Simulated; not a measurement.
# LuO6RuSn2, PBE: a self-consistent calculation at fixed positions

Program: an electronic-structure code (development build), plane waves with its own PAW datasets. The cell is a known structure type with other elements put in, at an estimated volume. It was generated, and needn't be a real material.

## Input

Lengths are in Å, energies in eV and positions fractional. Keys for the starting density, mixing and convergence are left out.

```yaml
crystal:
  lattice:
    - [0.0, 3.929223, 3.929223]
    - [3.929223, 0.0, 3.929223]
    - [3.929223, 3.929223, 0.0]
  atoms:
    - { symbol: Lu, position: [0.0, 0.0, 0.0] }
    - { symbol: O, position: [0.7369, 0.2631, 0.2631] }
    - { symbol: O, position: [0.2631, 0.7369, 0.2631] }
    - { symbol: O, position: [0.2631, 0.7369, 0.7369] }
    - { symbol: O, position: [0.7369, 0.2631, 0.7369] }
    - { symbol: O, position: [0.2631, 0.2631, 0.7369] }
    - { symbol: O, position: [0.7369, 0.7369, 0.2631] }
    - { symbol: Ru, position: [0.5, 0.5, 0.5] }
    - { symbol: Sn, position: [0.25, 0.25, 0.25] }
    - { symbol: Sn, position: [0.75, 0.75, 0.75] }
kpoints:
  mp_grid: { grid: [4, 4, 4], shift: [0.0, 0.0, 0.0] }
magnetization:
  spin_polarized: false
scf:
  occupations: { method: fermi_dirac, width: 0.0337 }
  lower_state_search: "off"
hamiltonian:
  pseudopotentials: { kind: paw }
  xc: pbe
basis:
  ecutwfc: 420
```

## Result

- Free energy: -36063.0803 eV per cell, -3606.3080 eV per atom (its zero depends on the PAW datasets)
- Energy extrapolated to zero smearing: -36063.0694 eV per cell
- Valence electrons: 105
- k-points at the start of the run: 8
- Spin: not polarised

Electrons near each atom are the smooth valence density's integral over a sphere (radii in Å: Lu 1.40, O 0.95, Ru 1.40, Sn 1.40). The spheres may overlap, only waves up to 11 Å⁻¹ are summed, and the values aren't ionic charges.

| Atom | Electrons |
|---|---|
| Lu 1 | 23.81 |
| O 2 | 5.76 |
| O 3 | 5.76 |
| O 4 | 5.76 |
| O 5 | 5.76 |
| O 6 | 5.76 |
| O 7 | 5.76 |
| Ru 8 | 16.92 |
| Sn 9 | 11.90 |
| Sn 10 | 11.90 |

Long-wave Fourier components of the smooth valence density, as its integral over the cell times exp(-iG·r), in electrons:

| h k l | d, Å | Re | Im |
|---|---|---|---|
| 0 0 1 | 4.537 | 5.75 | 0.00 |
| 0 1 0 | 4.537 | 5.75 | 0.00 |
| 1 0 0 | 4.537 | 5.75 | 0.00 |
| 1 1 1 | 4.537 | 5.75 | 0.00 |
| 0 1 1 | 3.929 | 22.0 | 0.00 |
| 1 0 1 | 3.929 | 22.0 | 0.00 |
| 1 1 0 | 3.929 | 22.0 | 0.00 |
| 0 1 -1 | 2.778 | 32.1 | 0.00 |
| 1 0 -1 | 2.778 | 32.1 | 0.00 |
| 1 1 2 | 2.778 | 32.1 | 0.00 |
| 1 2 1 | 2.778 | 32.1 | 0.00 |
| 1 -1 0 | 2.778 | 32.1 | 0.00 |
| 2 1 1 | 2.778 | 32.1 | 0.00 |
| 0 1 2 | 2.369 | 7.91 | 0.00 |

This state isn't known to be the ground state.
